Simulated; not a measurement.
# Mn6Ge6Zr, PBE: a self-consistent calculation at fixed positions

Program: an electronic-structure code (development build), plane waves with its own PAW datasets. The cell is a slab in vacuum. It was generated, and needn't be a real material.

## Input

Lengths are in Å, energies in eV and positions fractional. Keys for the starting density, mixing and convergence are left out.

```yaml
crystal:
  lattice:
    - [8.114848, 0.0, 0.0]
    - [0.02373, -5.164257, 0.0]
    - [0.0, 0.0, 13.378803]
  atoms:
    - { symbol: Mn, position: [0.252722, 0.539342, 0.023085] }
    - { symbol: Mn, position: [0.249276, 0.030317, 0.030252] }
    - { symbol: Mn, position: [0.260352, 0.769009, 0.191176] }
    - { symbol: Mn, position: [0.754065, 0.82019, 0.196148] }
    - { symbol: Mn, position: [0.762706, 0.046086, 0.029594] }
    - { symbol: Mn, position: [0.757041, 0.55945, 0.020169] }
    - { symbol: Ge, position: [0.507201, 0.787297, 0.303954] }
    - { symbol: Ge, position: [0.507471, 0.797295, 0.081836] }
    - { symbol: Zr, position: [0.497121, 0.302739, 0.194311] }
    - { symbol: Ge, position: [0.159167, 0.32305, 0.196357] }
    - { symbol: Ge, position: [0.852269, 0.280704, 0.201988] }
    - { symbol: Ge, position: [0.00556, 0.784781, 0.307197] }
    - { symbol: Ge, position: [0.00464, 0.796779, 0.081156] }
kpoints:
  mp_grid: { grid: [3, 4, 1], shift: [0.0, 0.0, 0.0] }
magnetization:
  spin_polarized: false
scf:
  occupations: { method: fermi_dirac }
  lower_state_search: "off"
hamiltonian:
  pseudopotentials: { kind: paw }
  xc: pbe
basis:
  ecutwfc: 420
```

## Result

- Free energy: -53336.0925 eV per cell, -4102.7763 eV per atom (its zero depends on the PAW datasets)
- Energy extrapolated to zero smearing: -53335.6760 eV per cell
- Valence electrons: 186
- k-points at the start of the run: 7
- Spin: not polarised

Electrons near each atom are the smooth valence density's integral over a sphere (radii in Å: Mn 1.40, Ge 1.40, Zr 1.40). The spheres may overlap, only waves up to 11 Å⁻¹ are summed, and the values aren't ionic charges.

| Atom | Electrons |
|---|---|
| Mn 1 | 14.36 |
| Mn 2 | 14.41 |
| Mn 3 | 14.72 |
| Mn 4 | 14.67 |
| Mn 5 | 14.41 |
| Mn 6 | 14.30 |
| Ge 7 | 12.84 |
| Ge 8 | 13.19 |
| Zr 9 | 9.85 |
| Ge 10 | 12.98 |
| Ge 11 | 12.89 |
| Ge 12 | 12.63 |
| Ge 13 | 13.17 |

Long-wave Fourier components of the smooth valence density, as the integral over the cell of the density times exp(-iG·r), in electrons:

| h k l | d, Å | Re | Im |
|---|---|---|---|
| 0 0 1 | 13.379 | 95.1 | -113 |
| 1 0 0 | 8.115 | 5.31 | -0.40 |
| 1 0 1 | 6.938 | 1.73 | -4.70 |
| 1 0 -1 | 6.938 | 2.66 | 3.03 |
| 0 0 2 | 6.689 | -3.33 | -62.9 |
| 0 1 0 | 5.164 | 9.55 | 42.0 |
| 1 0 2 | 5.162 | -3.96 | -2.35 |
| 1 0 -2 | 5.162 | 0.13 | 1.70 |
| 0 1 1 | 4.818 | 30.2 | 5.84 |
| 0 1 -1 | 4.818 | -23.1 | 18.8 |
| 0 0 3 | 4.460 | 16.7 | -5.63 |
| 1 1 0 | 4.366 | -0.18 | 1.51 |
| 1 -1 0 | 4.348 | -1.54 | 11.8 |
| 1 1 1 | 4.151 | 1.44 | 0.91 |

This state isn't known to be the ground state. Spin polarisation was switched off, and a magnetic state may lie much lower.
